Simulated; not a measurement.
# Sn3Ti2Cu, PBE: a self-consistent calculation at fixed positions

Program: an electronic-structure code (development build), plane waves with its own PAW datasets. The cell is a known structure type with other elements put in, at an estimated volume. It was generated, and needn't be a real material.

## Input

Lengths are in Å, energies in eV and positions fractional. Keys for the starting density, mixing and convergence are left out.

```yaml
crystal:
  lattice:
    - [3.807848, 0.0, 0.0]
    - [0.0, 3.807848, 0.0]
    - [0.0, 0.0, 8.389047]
  atoms:
    - { symbol: Sn, position: [0.0, 0.5, 0.3835] }
    - { symbol: Sn, position: [0.5, 0.0, 0.6165] }
    - { symbol: Ti, position: [0.0, 0.5, 0.7315] }
    - { symbol: Ti, position: [0.5, 0.0, 0.2685] }
    - { symbol: Sn, position: [0.5, 0.5, 0.0] }
    - { symbol: Cu, position: [0.0, 0.0, 0.0] }
kpoints:
  mp_grid: { grid: [5, 5, 2], shift: [0.0, 0.0, 0.0] }
magnetization:
  spin_polarized: false
scf:
  occupations: { method: fermi_dirac, width: 0.0553 }
  lower_state_search: "off"
hamiltonian:
  pseudopotentials: { kind: paw }
  xc: pbe
basis:
  ecutwfc: 420
```

## Result

- Free energy: -29696.9597 eV per cell, -4949.4933 eV per atom (its zero depends on the PAW datasets)
- Energy extrapolated to zero smearing: -29696.9293 eV per cell
- Valence electrons: 85
- k-points at the start of the run: 12
- Spin: not polarised

Electrons near each atom are the smooth valence density's integral over a sphere (radii in Å: Sn 1.40, Ti 1.40, Cu 1.40). The spheres may overlap, only waves up to 11 Å⁻¹ are summed, and the values aren't ionic charges.

| Atom | Electrons |
|---|---|
| Sn 1 | 12.37 |
| Sn 2 | 12.37 |
| Ti 3 | 10.77 |
| Ti 4 | 10.77 |
| Sn 5 | 12.39 |
| Cu 6 | 18.53 |

Long-wave Fourier components of the smooth valence density, as its integral over the cell times exp(-iG·r), in electrons:

| h k l | d, Å | Re | Im |
|---|---|---|---|
| 0 0 1 | 8.389 | 9.39 | 0.00 |
| 0 0 2 | 4.194 | 11.3 | 0.00 |
| 0 1 0 | 3.808 | 6.20 | 0.00 |
| 1 0 0 | 3.808 | 6.20 | 0.00 |
| 0 1 1 | 3.467 | 6.30 | -3.76 |
| 0 1 -1 | 3.467 | 6.30 | 3.76 |
| 1 0 1 | 3.467 | 6.30 | 3.76 |
| 1 0 -1 | 3.467 | 6.30 | -3.76 |
| 0 1 2 | 2.819 | 6.44 | -12.1 |
| 0 1 -2 | 2.819 | 6.44 | 12.1 |
| 1 0 2 | 2.819 | 6.44 | 12.1 |
| 1 0 -2 | 2.819 | 6.44 | -12.1 |
| 0 0 3 | 2.796 | 35.4 | 0.00 |
| 1 1 0 | 2.693 | -6.70 | 0.00 |

This state isn't known to be the ground state.
